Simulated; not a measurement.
# P2Se7VCs, a composed functional: a self-consistent calculation at fixed positions

Program: an electronic-structure code (development build), plane waves with its own PAW datasets. The cell is a known structure type with other elements put in, then strained and with its atoms displaced. It was generated, and needn't be a real material.

## Input

Lengths are in Å, energies in eV and positions fractional. Keys for the starting density, mixing and convergence are left out.

```yaml
crystal:
  lattice:
    - [4.345392, 4.665007, -0.013421]
    - [4.689878, -4.976317, 0.042528]
    - [0.98196, 0.004543, -6.86854]
  atoms:
    - { symbol: P, position: [0.960643, 0.673886, 0.561159] }
    - { symbol: P, position: [0.341758, 0.066738, 0.409535] }
    - { symbol: Se, position: [0.687118, 0.640653, 0.767925] }
    - { symbol: Se, position: [0.35736, 0.313788, 0.232991] }
    - { symbol: Se, position: [0.880684, 0.530321, 0.321509] }
    - { symbol: Se, position: [0.463621, 0.14933, 0.656307] }
    - { symbol: Se, position: [0.178921, 0.574331, 0.711387] }
    - { symbol: Se, position: [0.434805, 0.827152, 0.275216] }
    - { symbol: Se, position: [0.001867, 0.99382, 0.496846] }
    - { symbol: V, position: [0.468615, 0.487342, 0.501582] }
    - { symbol: Cs, position: [0.898678, 0.1138, 0.991424] }
kpoints:
  mp_grid: { grid: [3, 3, 3], shift: [0.0, 0.5, 0.0] }
magnetization:
  spin_polarized: false
scf:
  occupations: { method: cold, width: 0.2479 }
  lower_state_search: "off"
hamiltonian:
  pseudopotentials: { kind: paw }
  xc: { exchange: pbe, correlation: pbe }
basis:
  ecutwfc: 420
```

## Result

- Free energy: -48379.7830 eV per cell, -4398.1621 eV per atom (its zero depends on the PAW datasets)
- Energy extrapolated to zero smearing: -48379.7485 eV per cell
- Valence electrons: 144
- k-points at the start of the run: 14
- Spin: not polarised

Electrons near each atom are the smooth valence density's integral over a sphere (radii in Å: P 1.39, Se 1.40, V 1.40, Cs 1.40). The spheres may overlap, only waves up to 11 Å⁻¹ are summed, and the values aren't ionic charges.

| Atom | Electrons |
|---|---|
| P 1 | 5.89 |
| P 2 | 5.97 |
| Se 3 | 15.17 |
| Se 4 | 15.41 |
| Se 5 | 15.17 |
| Se 6 | 15.31 |
| Se 7 | 15.52 |
| Se 8 | 15.27 |
| Se 9 | 15.30 |
| V 10 | 12.19 |
| Cs 11 | 6.69 |

Long-wave Fourier components of the smooth valence density, as its integral over the cell times exp(-iG·r), in electrons:

| h k l | d, Å | Re | Im |
|---|---|---|---|
| 0 0 1 | 6.871 | -43.7 | -1.74 |
| 0 1 0 | 6.791 | -16.9 | 5.42 |
| 1 0 0 | 6.326 | -14.9 | -10.8 |
| 0 1 1 | 5.085 | -5.07 | -8.66 |
| 1 0 1 | 4.920 | -5.37 | 12.3 |
| 1 -1 0 | 4.812 | 15.4 | -14.5 |
| 0 1 -1 | 4.611 | 8.73 | 1.65 |
| 1 1 0 | 4.466 | -10.8 | 4.92 |
| 1 0 -1 | 4.427 | 9.06 | 5.31 |
| 1 1 1 | 4.007 | -22.2 | -3.20 |
| 1 -1 1 | 3.962 | -7.55 | 17.9 |
| 1 -1 -1 | 3.921 | -8.10 | 12.9 |
| 1 1 -1 | 3.527 | 10.1 | -9.66 |
| 0 0 2 | 3.436 | -29.6 | -2.25 |

This state isn't known to be the ground state.
